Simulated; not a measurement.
# Si2Cu2Pr2Mn2Br6Rb2, r2SCAN: a self-consistent calculation at fixed positions

Program: an electronic-structure code (development build), plane waves with its own PAW datasets. The cell is a stack of two films. It was generated, and needn't be a real material.

## Input

Lengths are in Å, energies in eV and positions fractional. Keys for the starting density, mixing and convergence are left out.

```yaml
crystal:
  lattice:
    - [7.053481, -0.117291, 0.004023]
    - [0.112443, -6.973369, 0.170038]
    - [0.004645, -0.204752, 8.533318]
  atoms:
    - { symbol: Si, position: [0.417246, 0.441538, 0.128153] }
    - { symbol: Si, position: [0.747074, 0.930368, 0.170241] }
    - { symbol: Cu, position: [0.42216, 0.92334, 0.12376] }
    - { symbol: Cu, position: [0.742806, 0.382545, 0.170647] }
    - { symbol: Pr, position: [0.074767, 0.674413, 0.157792] }
    - { symbol: Pr, position: [0.064248, 0.216166, 0.11795] }
    - { symbol: Mn, position: [0.072257, 0.090173, 0.640029] }
    - { symbol: Mn, position: [0.063015, 0.58934, 0.639156] }
    - { symbol: Br, position: [0.341941, 0.369322, 0.746513] }
    - { symbol: Br, position: [0.068707, 0.864967, 0.852504] }
    - { symbol: Br, position: [0.815221, 0.377312, 0.782774] }
    - { symbol: Br, position: [0.809938, 0.863338, 0.515317] }
    - { symbol: Br, position: [0.093958, 0.316106, 0.387195] }
    - { symbol: Br, position: [0.366551, 0.882294, 0.514711] }
    - { symbol: Rb, position: [0.582905, 0.803507, 0.848926] }
    - { symbol: Rb, position: [0.552785, 0.368883, 0.43963] }
kpoints:
  mp_grid: { grid: [3, 3, 2], shift: [0.0, 0.0, 0.5] }
magnetization:
  spin_polarized: false
scf:
  occupations: { method: fermi_dirac }
  lower_state_search: standard
hamiltonian:
  pseudopotentials: { kind: paw }
  xc: r2scan
total_charge: 2
basis:
  ecutwfc: 500
```

## Result

- Free energy: -59571.3414 eV per cell, -3723.2088 eV per atom (its zero depends on the PAW datasets)
- Energy extrapolated to zero smearing: -59570.9166 eV per cell
- Valence electrons: 160
- k-points at the start of the run: 9
- Spin: not polarised

Electrons near each atom are the smooth valence density's integral over a sphere (radii in Å: Si 1.40, Cu 1.40, Pr 1.40, Mn 1.40, Br 1.40, Rb 1.40). The spheres may overlap, only waves up to 11 Å⁻¹ are summed, and the values aren't ionic charges.

| Atom | Electrons |
|---|---|
| Si 1 | 3.01 |
| Si 2 | 2.98 |
| Cu 3 | 18.30 |
| Cu 4 | 18.51 |
| Pr 5 | 10.42 |
| Pr 6 | 10.59 |
| Mn 7 | 14.05 |
| Mn 8 | 13.91 |
| Br 9 | 6.04 |
| Br 10 | 6.19 |
| Br 11 | 6.04 |
| Br 12 | 6.01 |
| Br 13 | 6.31 |
| Br 14 | 6.02 |
| Rb 15 | 7.48 |
| Rb 16 | 7.53 |

Long-wave Fourier components of the smooth valence density, as its integral over the cell times exp(-iG·r), in electrons:

| h k l | d, Å | Re | Im |
|---|---|---|---|
| 0 0 1 | 8.526 | 7.22 | -11.7 |
| 1 0 0 | 7.051 | 19.0 | -7.38 |
| 0 1 0 | 6.965 | -1.26 | -3.95 |
| 0 1 1 | 5.526 | -5.61 | 7.42 |
| 1 0 -1 | 5.434 | -23.3 | -10.4 |
| 1 0 1 | 5.433 | -2.25 | 21.6 |
| 0 1 -1 | 5.270 | 14.4 | 0.40 |
| 1 1 0 | 5.038 | -0.16 | -24.8 |
| 1 -1 0 | 4.876 | -20.4 | -8.55 |
| 1 1 1 | 4.405 | -15.3 | -19.5 |
| 1 -1 -1 | 4.296 | -9.43 | -23.1 |
| 1 1 -1 | 4.272 | 13.4 | -14.0 |
| 0 0 2 | 4.263 | -15.1 | -56.1 |
| 1 -1 1 | 4.172 | -25.0 | 20.5 |

This state isn't known to be the ground state.
